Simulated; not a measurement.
# Pd4Sb4Se4, a composed functional +U: a self-consistent calculation at fixed positions

Program: an electronic-structure code (development build), plane waves with its own PAW datasets. The cell is a crystal's, with a point defect. It was generated, and needn't be a real material.

## Input

Lengths are in Å, energies in eV and positions fractional. Keys for the starting density, mixing and convergence are left out.

```yaml
crystal:
  lattice:
    - [6.23431, 0.041336, 0.0079]
    - [0.041336, 6.313251, -0.058398]
    - [0.0079, -0.058398, 6.270022]
  atoms:
    - { symbol: Pd, position: [0.982785, 0.960148, 0.982002] }
    - { symbol: Pd, position: [0.481505, 0.975616, 0.503316] }
    - { symbol: Pd, position: [0.497339, 0.500314, 0.007695] }
    - { symbol: Sb, position: [0.022544, 0.488541, 0.52487] }
    - { symbol: Sb, position: [0.60497, 0.631158, 0.640825] }
    - { symbol: Pd, position: [0.871647, 0.374997, 0.107834] }
    - { symbol: Sb, position: [0.111586, 0.863859, 0.383386] }
    - { symbol: Sb, position: [0.357799, 0.142386, 0.888142] }
    - { symbol: Se, position: [0.396824, 0.368688, 0.413] }
    - { symbol: Se, position: [0.111902, 0.624898, 0.872919] }
    - { symbol: Se, position: [0.8903, 0.109876, 0.625923] }
    - { symbol: Se, position: [0.658013, 0.865552, 0.136999] }
kpoints:
  mp_grid: { grid: [3, 3, 3], shift: [0.5, 0.0, 0.0] }
magnetization:
  spin_polarized: false
scf:
  occupations: { method: fermi_dirac }
  lower_state_search: "off"
hamiltonian:
  pseudopotentials: { kind: paw }
  xc: { exchange: r2scan, correlation: pbesol }
  hubbard:
    projectors: all-electron-ortho-atomic
    sites: [{ species: Pd, l: d, u_eff: 1.08 }]
total_charge: -2
basis:
  ecutwfc: 500
```

## Result

- Free energy: -75916.6729 eV per cell, -6326.3894 eV per atom (its zero depends on the PAW datasets)
- Energy extrapolated to zero smearing: -75916.5879 eV per cell
- Valence electrons: 198
- k-points at the start of the run: 14
- Spin: not polarised

Electrons near each atom are the smooth valence density's integral over a sphere (radii in Å: Pd 1.40, Sb 1.40, Se 1.40). The spheres may overlap, only waves up to 11 Å⁻¹ are summed, and the values aren't ionic charges.

| Atom | Electrons |
|---|---|
| Pd 1 | 17.75 |
| Pd 2 | 17.65 |
| Pd 3 | 17.61 |
| Sb 4 | 13.51 |
| Sb 5 | 13.37 |
| Pd 6 | 17.37 |
| Sb 7 | 13.39 |
| Sb 8 | 13.18 |
| Se 9 | 15.33 |
| Se 10 | 15.48 |
| Se 11 | 15.31 |
| Se 12 | 15.26 |

Eigenvalues of the Hubbard occupation matrices (for one spin):

- Pd 1 4d: 0.83 0.92 0.97 0.98 0.98
- Pd 2 4d: 0.85 0.89 0.97 0.98 0.98
- Pd 3 4d: 0.84 0.93 0.97 0.98 0.98
- Pd 6 4d: 0.92 0.96 0.97 0.98 0.99

Long-wave Fourier components of the smooth valence density, as its integral over the cell times exp(-iG·r), in electrons:

| h k l | d, Å | Re | Im |
|---|---|---|---|
| 0 1 0 | 6.312 | -0.37 | 4.49 |
| 0 0 1 | 6.269 | 5.12 | 5.07 |
| 1 0 0 | 6.234 | 2.14 | 2.25 |
| 0 1 -1 | 4.490 | -7.33 | 3.14 |
| 1 1 0 | 4.465 | 4.37 | 6.02 |
| 1 0 1 | 4.426 | 15.7 | 14.6 |
| 1 0 -1 | 4.415 | 2.48 | 3.99 |
| 0 1 1 | 4.407 | -7.55 | 2.22 |
| 1 -1 0 | 4.406 | 8.24 | 2.40 |
| 1 1 -1 | 3.656 | 16.0 | -0.69 |
| 1 -1 1 | 3.631 | 14.3 | -4.31 |
| 1 1 1 | 3.618 | 13.7 | 4.44 |
| 1 -1 -1 | 3.580 | 17.9 | -5.89 |
| 0 2 0 | 3.156 | 39.6 | 14.1 |

This state isn't known to be the ground state.
